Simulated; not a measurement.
# MnF4, r2SCAN: a self-consistent calculation at fixed positions

Program: an electronic-structure code (development build), plane waves with its own PAW datasets. The system is an isolated atom, molecule or cluster in a periodic box.

## Input

Lengths are in Å, energies in eV and positions fractional. Keys for the starting density, mixing and convergence are left out.

```yaml
crystal:
  lattice:
    - [11.27267, 0.0, 0.0]
    - [0.0, 11.305415, 0.0]
    - [0.0, 0.0, 12.280548]
  atoms:
    - { symbol: Mn, position: [0.496087535, 0.500156272, 0.497491578], spin: 4.5 }
    - { symbol: F, position: [0.574263168, 0.504078107, 0.348938569] }
    - { symbol: F, position: [0.619863191, 0.379035777, 0.546553918] }
    - { symbol: F, position: [0.421429496, 0.497083651, 0.651061431] }
    - { symbol: F, position: [0.380136809, 0.620964223, 0.447499539] }
kpoints:
  mp_grid: { grid: [1, 1, 1], shift: [0.0, 0.0, 0.0] }
magnetization:
  spin_polarized: true
scf:
  occupations: { method: gaussian, width: 0.0135 }
hamiltonian:
  pseudopotentials: { kind: paw }
  xc: r2scan
total_charge: -1
basis:
  ecutwfc: 500
```

## Result

- Free energy: -7146.3799 eV per cell, -1429.2760 eV per atom (its zero depends on the PAW datasets)
- Energy extrapolated to zero smearing: -7146.3799 eV per cell
- Valence electrons: 44
- k-points at the start of the run: 1
- Spin: collinear
- Total spin moment of the cell: about 4.0 μB

Electrons near each atom are the smooth valence density's integral over a sphere (radii in Å: Mn 1.40, F 0.96). The spheres may overlap, only waves up to 11 Å⁻¹ are summed, and the values aren't ionic charges. The spin moments are the program's own, from other spheres that don't overlap.

| Atom | Electrons | Spin moment, μB |
|---|---|---|
| Mn 1 | 13.96 | 3.49 |
| F 2 | 6.64 | -0.03 |
| F 3 | 6.64 | -0.03 |
| F 4 | 6.63 | -0.03 |
| F 5 | 6.65 | -0.01 |

Long-wave Fourier components of the smooth valence density, as its integral over the cell times exp(-iG·r), in electrons:

| h k l | d, Å | Re | Im |
|---|---|---|---|
| 0 0 1 | 12.280 | -36.2 | -0.46 |
| 0 1 0 | 11.305 | -38.9 | 0.06 |
| 1 0 0 | 11.273 | -37.3 | -0.51 |
| 0 1 1 | 8.318 | 34.9 | 0.40 |
| 0 1 -1 | 8.318 | 28.3 | -0.36 |
| 1 0 1 | 8.305 | 33.1 | 0.82 |
| 1 0 -1 | 8.305 | 28.3 | -0.09 |
| 1 1 0 | 7.982 | 40.2 | 0.44 |
| 1 -1 0 | 7.982 | 26.9 | 0.55 |
| 1 1 1 | 6.693 | -39.1 | -0.88 |
| 1 1 -1 | 6.693 | -28.0 | 0.12 |
| 1 -1 1 | 6.693 | -21.8 | -0.67 |
| 1 -1 -1 | 6.693 | -20.3 | -0.07 |
| 0 0 2 | 6.140 | 19.5 | 0.81 |

This state isn't known to be the ground state.
